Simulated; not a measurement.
# BaB6, r2SCAN: a self-consistent calculation at fixed positions

Program: an electronic-structure code (development build), plane waves with its own PAW datasets. The cell is strained, with displaced atoms. It was generated, and needn't be a real material.

## Input

Lengths are in Å, energies in eV and positions fractional. Keys for the starting density, mixing and convergence are left out.

```yaml
crystal:
  lattice:
    - [4.48742, 0.020537, -0.008631]
    - [0.020537, 4.309333, -0.037746]
    - [-0.008631, -0.037746, 4.269457]
  atoms:
    - { symbol: Ba, position: [0.005802, 0.999191, 0.00277] }
    - { symbol: B, position: [0.208096, 0.508038, 0.505153] }
    - { symbol: B, position: [0.510856, 0.220938, 0.502059] }
    - { symbol: B, position: [0.784584, 0.500626, 0.498101] }
    - { symbol: B, position: [0.498972, 0.787496, 0.482905] }
    - { symbol: B, position: [0.495632, 0.50786, 0.2108] }
    - { symbol: B, position: [0.482614, 0.504936, 0.774901] }
kpoints:
  mp_grid: { grid: [4, 4, 4], shift: [0.5, 0.0, 0.5] }
magnetization:
  spin_polarized: false
scf:
  occupations: { method: fermi_dirac }
  lower_state_search: "off"
hamiltonian:
  pseudopotentials: { kind: paw }
  xc: r2scan
basis:
  ecutwfc: 500
```

## Result

- Free energy: -6906.6882 eV per cell, -986.6697 eV per atom (its zero depends on the PAW datasets)
- Energy extrapolated to zero smearing: -6906.6881 eV per cell
- Valence electrons: 28
- k-points at the start of the run: 32
- Spin: not polarised

Electrons near each atom are the smooth valence density's integral over a sphere (radii in Å: Ba 1.40, B 1.15). The spheres may overlap, only waves up to 11 Å⁻¹ are summed, and the values aren't ionic charges.

| Atom | Electrons |
|---|---|
| Ba 1 | 7.39 |
| B 2 | 3.33 |
| B 3 | 3.43 |
| B 4 | 3.32 |
| B 5 | 3.45 |
| B 6 | 3.44 |
| B 7 | 3.51 |

Long-wave Fourier components of the smooth valence density, as its integral over the cell times exp(-iG·r), in electrons:

| h k l | d, Å | Re | Im |
|---|---|---|---|
| 1 0 0 | 4.487 | -1.80 | -0.36 |
| 0 1 0 | 4.309 | -1.87 | 0.29 |
| 0 0 1 | 4.269 | -1.87 | -0.21 |
| 1 1 0 | 3.122 | 5.51 | 0.02 |
| 1 0 -1 | 3.099 | 5.10 | -0.37 |
| 1 -1 0 | 3.094 | 5.07 | 0.17 |
| 1 0 1 | 3.087 | 5.41 | -0.22 |
| 0 1 -1 | 3.060 | 5.04 | 0.16 |
| 0 1 1 | 3.006 | 5.23 | -0.17 |
| 1 1 -1 | 2.539 | 3.94 | -0.10 |
| 1 -1 1 | 2.517 | 3.82 | -0.02 |
| 1 1 1 | 2.502 | 3.20 | -0.08 |
| 1 -1 -1 | 2.493 | 3.70 | -0.02 |
| 2 0 0 | 2.244 | 3.22 | -0.06 |

This state isn't known to be the ground state.
